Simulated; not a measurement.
# SbPd3Si, PBE: a self-consistent calculation at fixed positions

Program: an electronic-structure code (development build), plane waves with its own PAW datasets. The cell is a known structure type with other elements put in, then strained and with its atoms displaced. It was generated, and needn't be a real material.

## Input

Lengths are in Å, energies in eV and positions fractional. Keys for the starting density, mixing and convergence are left out.

```yaml
crystal:
  lattice:
    - [4.255907, -0.009072, 0.010296]
    - [-0.009072, 4.255483, -0.028765]
    - [0.010296, -0.028765, 4.281062]
  atoms:
    - { symbol: Sb, position: [0.986225, 0.004496, 0.009686] }
    - { symbol: Pd, position: [0.995552, 0.505475, 0.506548] }
    - { symbol: Pd, position: [0.499058, 0.014825, 0.499767] }
    - { symbol: Pd, position: [0.493382, 0.509083, 0.994184] }
    - { symbol: Si, position: [0.486497, 0.49744, 0.50662] }
kpoints:
  mp_grid: { grid: [4, 4, 4], shift: [0.0, 0.0, 0.5] }
magnetization:
  spin_polarized: false
scf:
  occupations: { method: fermi_dirac }
  lower_state_search: "off"
hamiltonian:
  pseudopotentials: { kind: paw }
  xc: pbe
basis:
  ecutwfc: 420
```

## Result

- Free energy: -28037.8154 eV per cell, -5607.5631 eV per atom (its zero depends on the PAW datasets)
- Energy extrapolated to zero smearing: -28037.8042 eV per cell
- Valence electrons: 73
- k-points at the start of the run: 32
- Spin: not polarised

Electrons near each atom are the smooth valence density's integral over a sphere (radii in Å: Sb 1.40, Pd 1.40, Si 1.40). The spheres may overlap, only waves up to 11 Å⁻¹ are summed, and the values aren't ionic charges.

| Atom | Electrons |
|---|---|
| Sb 1 | 13.03 |
| Pd 2 | 17.76 |
| Pd 3 | 17.76 |
| Pd 4 | 17.75 |
| Si 5 | 5.85 |

Long-wave Fourier components of the smooth valence density, as its integral over the cell times exp(-iG·r), in electrons:

| h k l | d, Å | Re | Im |
|---|---|---|---|
| 0 0 1 | 4.281 | -5.35 | 0.52 |
| 1 0 0 | 4.256 | -5.37 | 0.49 |
| 0 1 0 | 4.255 | -5.38 | -0.39 |
| 0 1 -1 | 3.038 | -1.61 | 2.69 |
| 1 0 1 | 3.025 | -1.68 | -0.40 |
| 1 -1 0 | 3.015 | -1.76 | 0.35 |
| 1 0 -1 | 3.011 | -1.80 | 0.65 |
| 1 1 0 | 3.003 | -1.71 | 1.57 |
| 0 1 1 | 2.998 | -1.74 | -0.38 |
| 1 -1 1 | 2.480 | 36.0 | 2.91 |
| 1 1 -1 | 2.465 | 35.8 | -0.29 |
| 1 1 1 | 2.451 | 35.6 | -1.15 |
| 1 -1 -1 | 2.450 | 35.5 | 3.73 |
| 0 0 2 | 2.140 | 30.9 | -0.83 |

This state isn't known to be the ground state.
